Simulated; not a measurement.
# As4Ba3Cd2, r2SCAN: a self-consistent calculation at fixed positions

Program: an electronic-structure code (development build), plane waves with its own PAW datasets. The cell is a crystal's, with a point defect. It was generated, and needn't be a real material.

## Input

Lengths are in Å, energies in eV and positions fractional. Keys for the starting density, mixing and convergence are left out.

```yaml
crystal:
  lattice:
    - [-0.013767, 4.473359, 0.020912]
    - [8.770063, -2.26221, -0.000499]
    - [2.836023, -0.038953, -6.992667]
  atoms:
    - { symbol: As, position: [0.144866, 0.290471, 0.445405] }
    - { symbol: Ba, position: [0.927189, 0.694165, 0.553652] }
    - { symbol: Ba, position: [0.001304, 0.987213, 0.006863] }
    - { symbol: Cd, position: [0.323389, 0.657998, 0.966032] }
    - { symbol: Cd, position: [0.664367, 0.332958, 0.005355] }
    - { symbol: As, position: [0.242235, 0.417952, 0.776107] }
    - { symbol: As, position: [0.817513, 0.614002, 0.153788] }
    - { symbol: Ba, position: [0.520378, 0.011266, 0.665738] }
    - { symbol: As, position: [0.514428, 0.016312, 0.319062] }
kpoints:
  mp_grid: { grid: [4, 3, 3], shift: [0.0, 0.5, 0.5] }
magnetization:
  spin_polarized: false
scf:
  occupations: { method: fermi_dirac }
  lower_state_search: "off"
hamiltonian:
  pseudopotentials: { kind: paw }
  xc: r2scan
basis:
  ecutwfc: 500
```

## Result

- Free energy: -53890.4458 eV per cell, -5987.8273 eV per atom (its zero depends on the PAW datasets)
- Energy extrapolated to zero smearing: -53890.3914 eV per cell
- Valence electrons: 130
- k-points at the start of the run: 19
- Spin: not polarised

Electrons near each atom are the smooth valence density's integral over a sphere (radii in Å: As 1.40, Ba 1.40, Cd 1.40). The spheres may overlap, only waves up to 11 Å⁻¹ are summed, and the values aren't ionic charges.

| Atom | Electrons |
|---|---|
| As 1 | 13.68 |
| Ba 2 | 7.37 |
| Ba 3 | 7.43 |
| Cd 4 | 18.84 |
| Cd 5 | 18.65 |
| As 6 | 14.01 |
| As 7 | 14.04 |
| Ba 8 | 7.58 |
| As 9 | 14.16 |

Long-wave Fourier components of the smooth valence density, as its integral over the cell times exp(-iG·r), in electrons:

| h k l | d, Å | Re | Im |
|---|---|---|---|
| 0 1 0 | 8.124 | -18.2 | -5.52 |
| 0 0 1 | 6.996 | 24.0 | -2.74 |
| 0 1 1 | 6.682 | -20.2 | -0.51 |
| 0 1 -1 | 4.528 | -24.4 | 21.2 |
| 1 -1 0 | 4.315 | -11.5 | 2.79 |
| 1 0 0 | 4.310 | -9.67 | -7.00 |
| 0 2 1 | 4.277 | -15.9 | -5.98 |
| 0 2 0 | 4.062 | 1.14 | -2.38 |
| 1 -1 -1 | 3.864 | 11.3 | -14.5 |
| 1 0 1 | 3.828 | 9.90 | 10.2 |
| 0 1 2 | 3.766 | 2.01 | 2.61 |
| 1 0 -1 | 3.530 | -29.5 | 8.54 |
| 1 -1 1 | 3.507 | -25.1 | -4.47 |
| 0 0 2 | 3.498 | 20.7 | 7.03 |

This state isn't known to be the ground state.
